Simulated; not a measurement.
# Ag7In4La4, PBE: a self-consistent calculation at fixed positions

Program: an electronic-structure code (development build), plane waves with its own PAW datasets. The cell is a crystal's, with a point defect. It was generated, and needn't be a real material.

## Input

Lengths are in Å, energies in eV and positions fractional. Keys for the starting density, mixing and convergence are left out.

```yaml
crystal:
  lattice:
    - [-3.756045, 3.775784, 7.463685]
    - [3.412526, -3.530495, 7.169281]
    - [3.491633, 3.560488, -0.024558]
  atoms:
    - { symbol: Ag, position: [0.152404, 0.116486, 0.514349] }
    - { symbol: Ag, position: [0.127762, 0.619182, 0.015308] }
    - { symbol: Ag, position: [0.631383, 0.629083, 0.535176] }
    - { symbol: Ag, position: [0.381425, 0.381698, 0.511179] }
    - { symbol: Ag, position: [0.36427, 0.885558, 0.989564] }
    - { symbol: Ag, position: [0.883665, 0.377669, 0.975057] }
    - { symbol: Ag, position: [0.869144, 0.892702, 0.46325] }
    - { symbol: In, position: [0.020329, 0.99804, 0.02442] }
    - { symbol: In, position: [0.995158, 0.490599, 0.502636] }
    - { symbol: In, position: [0.508551, 0.987122, 0.506357] }
    - { symbol: In, position: [0.48828, 0.518763, 0.006585] }
    - { symbol: La, position: [0.263349, 0.246364, 0.030564] }
    - { symbol: La, position: [0.262096, 0.728505, 0.472698] }
    - { symbol: La, position: [0.740338, 0.238168, 0.497482] }
    - { symbol: La, position: [0.768453, 0.741775, 0.013288] }
kpoints:
  mp_grid: { grid: [2, 3, 4], shift: [0.0, 0.5, 0.5] }
magnetization:
  spin_polarized: false
scf:
  occupations: { method: fermi_dirac }
  lower_state_search: "off"
hamiltonian:
  pseudopotentials: { kind: paw }
  xc: pbe
basis:
  ecutwfc: 420
```

## Result

- Free energy: -100530.2696 eV per cell, -6702.0180 eV per atom (its zero depends on the PAW datasets)
- Energy extrapolated to zero smearing: -100530.1507 eV per cell
- Valence electrons: 229
- k-points at the start of the run: 12
- Spin: not polarised

Electrons near each atom are the smooth valence density's integral over a sphere (radii in Å: Ag 1.40, In 1.40, La 1.40). The spheres may overlap, only waves up to 11 Å⁻¹ are summed, and the values aren't ionic charges.

| Atom | Electrons |
|---|---|
| Ag 1 | 18.07 |
| Ag 2 | 18.12 |
| Ag 3 | 18.09 |
| Ag 4 | 18.14 |
| Ag 5 | 18.11 |
| Ag 6 | 18.08 |
| Ag 7 | 18.13 |
| In 8 | 11.43 |
| In 9 | 11.43 |
| In 10 | 11.43 |
| In 11 | 11.45 |
| La 12 | 8.24 |
| La 13 | 8.28 |
| La 14 | 8.18 |
| La 15 | 8.23 |

Long-wave Fourier components of the smooth valence density, as its integral over the cell times exp(-iG·r), in electrons:

| h k l | d, Å | Re | Im |
|---|---|---|---|
| 1 0 0 | 8.611 | 10.2 | -16.4 |
| 0 1 0 | 8.159 | -11.5 | 13.4 |
| 1 1 0 | 7.307 | -2.17 | -17.9 |
| 1 -1 0 | 5.111 | 15.8 | -0.25 |
| 0 0 1 | 4.986 | -15.8 | -0.36 |
| 2 1 0 | 4.499 | 4.36 | 6.27 |
| 1 0 1 | 4.334 | 13.4 | -20.1 |
| 2 0 0 | 4.306 | 5.96 | 17.3 |
| 1 2 0 | 4.303 | -8.71 | -9.97 |
| 0 1 -1 | 4.296 | -15.6 | 17.1 |
| 1 0 -1 | 4.295 | 17.1 | -8.50 |
| 0 1 1 | 4.214 | -8.04 | 6.11 |
| 1 1 -1 | 4.139 | 0.78 | -13.3 |
| 1 1 1 | 4.098 | 24.6 | -18.3 |

This state isn't known to be the ground state.
